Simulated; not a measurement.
# P2Ag2K4Hg4O8, PBE: a self-consistent calculation at fixed positions

Program: an electronic-structure code (development build), plane waves with its own PAW datasets. The cell is a stack of two films. It was generated, and needn't be a real material.

## Input

Lengths are in Å, energies in eV and positions fractional. Keys for the starting density, mixing and convergence are left out.

```yaml
crystal:
  lattice:
    - [6.213048, -0.026463, -0.044554]
    - [-0.026029, 5.982962, 0.008443]
    - [-0.08608, 0.016584, 11.832288]
  atoms:
    - { symbol: P, position: [0.15573, 0.507899, 0.336695] }
    - { symbol: P, position: [0.530796, 0.997015, 0.082845] }
    - { symbol: Ag, position: [0.9649, 0.770961, 0.468813] }
    - { symbol: Ag, position: [0.977441, 0.249449, 0.46891] }
    - { symbol: K, position: [0.221515, 0.523773, 0.058726] }
    - { symbol: K, position: [0.440488, 0.998672, 0.380875] }
    - { symbol: K, position: [0.023496, 0.985382, 0.188171] }
    - { symbol: K, position: [0.672189, 0.498702, 0.228923] }
    - { symbol: Hg, position: [0.230383, 0.795029, 0.860526] }
    - { symbol: Hg, position: [0.211126, 0.280115, 0.651185] }
    - { symbol: Hg, position: [0.742263, 0.315259, 0.853238] }
    - { symbol: Hg, position: [0.71392, 0.800433, 0.658087] }
    - { symbol: O, position: [0.288983, 0.884659, 0.694601] }
    - { symbol: O, position: [0.167824, 0.226118, 0.868227] }
    - { symbol: O, position: [0.630299, 0.381789, 0.610839] }
    - { symbol: O, position: [0.779029, 0.722918, 0.808416] }
    - { symbol: O, position: [0.160881, 0.722496, 0.60813] }
    - { symbol: O, position: [0.297793, 0.381124, 0.807919] }
    - { symbol: O, position: [0.802337, 0.227033, 0.688137] }
    - { symbol: O, position: [0.650796, 0.89903, 0.891446] }
kpoints:
  mp_grid: { grid: [3, 3, 2], shift: [0.0, 0.5, 0.5] }
magnetization:
  spin_polarized: false
scf:
  occupations: { method: methfessel_paxton, width: 0.0666 }
  lower_state_search: "off"
hamiltonian:
  pseudopotentials: { kind: paw }
  xc: pbe
basis:
  ecutwfc: 420
```

## Result

- Free energy: -82612.1471 eV per cell, -4130.6074 eV per atom (its zero depends on the PAW datasets)
- Energy extrapolated to zero smearing: -82612.1477 eV per cell
- Valence electrons: 212
- k-points at the start of the run: 9
- Spin: not polarised

Electrons near each atom are the smooth valence density's integral over a sphere (radii in Å: P 1.39, Ag 1.40, K 1.40, Hg 1.40, O 0.95). The spheres may overlap, only waves up to 11 Å⁻¹ are summed, and the values aren't ionic charges.

| Atom | Electrons |
|---|---|
| P 1 | 4.32 |
| P 2 | 4.01 |
| Ag 3 | 18.14 |
| Ag 4 | 18.04 |
| K 5 | 7.88 |
| K 6 | 7.82 |
| K 7 | 7.85 |
| K 8 | 7.84 |
| Hg 9 | 18.52 |
| Hg 10 | 18.61 |
| Hg 11 | 18.48 |
| Hg 12 | 18.74 |
| O 13 | 5.49 |
| O 14 | 5.61 |
| O 15 | 5.34 |
| O 16 | 5.57 |
| O 17 | 5.46 |
| O 18 | 5.68 |
| O 19 | 5.45 |
| O 20 | 5.35 |

Long-wave Fourier components of the smooth valence density, as its integral over the cell times exp(-iG·r), in electrons:

| h k l | d, Å | Re | Im |
|---|---|---|---|
| 0 0 1 | 11.831 | -26.8 | 61.0 |
| 1 0 0 | 6.212 | 30.1 | -1.88 |
| 0 1 0 | 5.983 | 2.59 | 1.54 |
| 0 0 2 | 5.916 | -9.03 | 9.86 |
| 1 0 -1 | 5.533 | -27.8 | -1.97 |
| 1 0 1 | 5.468 | -28.2 | -12.3 |
| 0 1 1 | 5.345 | -2.60 | 1.48 |
| 0 1 -1 | 5.333 | -6.70 | 2.76 |
| 1 -1 0 | 4.328 | -0.72 | 2.26 |
| 1 0 -2 | 4.315 | 24.2 | -10.5 |
| 1 1 0 | 4.291 | -1.40 | -5.45 |
| 1 0 2 | 4.253 | 22.8 | 1.38 |
| 0 1 2 | 4.212 | 2.31 | 4.74 |
| 0 1 -2 | 4.201 | 1.99 | -1.65 |

This state isn't known to be the ground state.
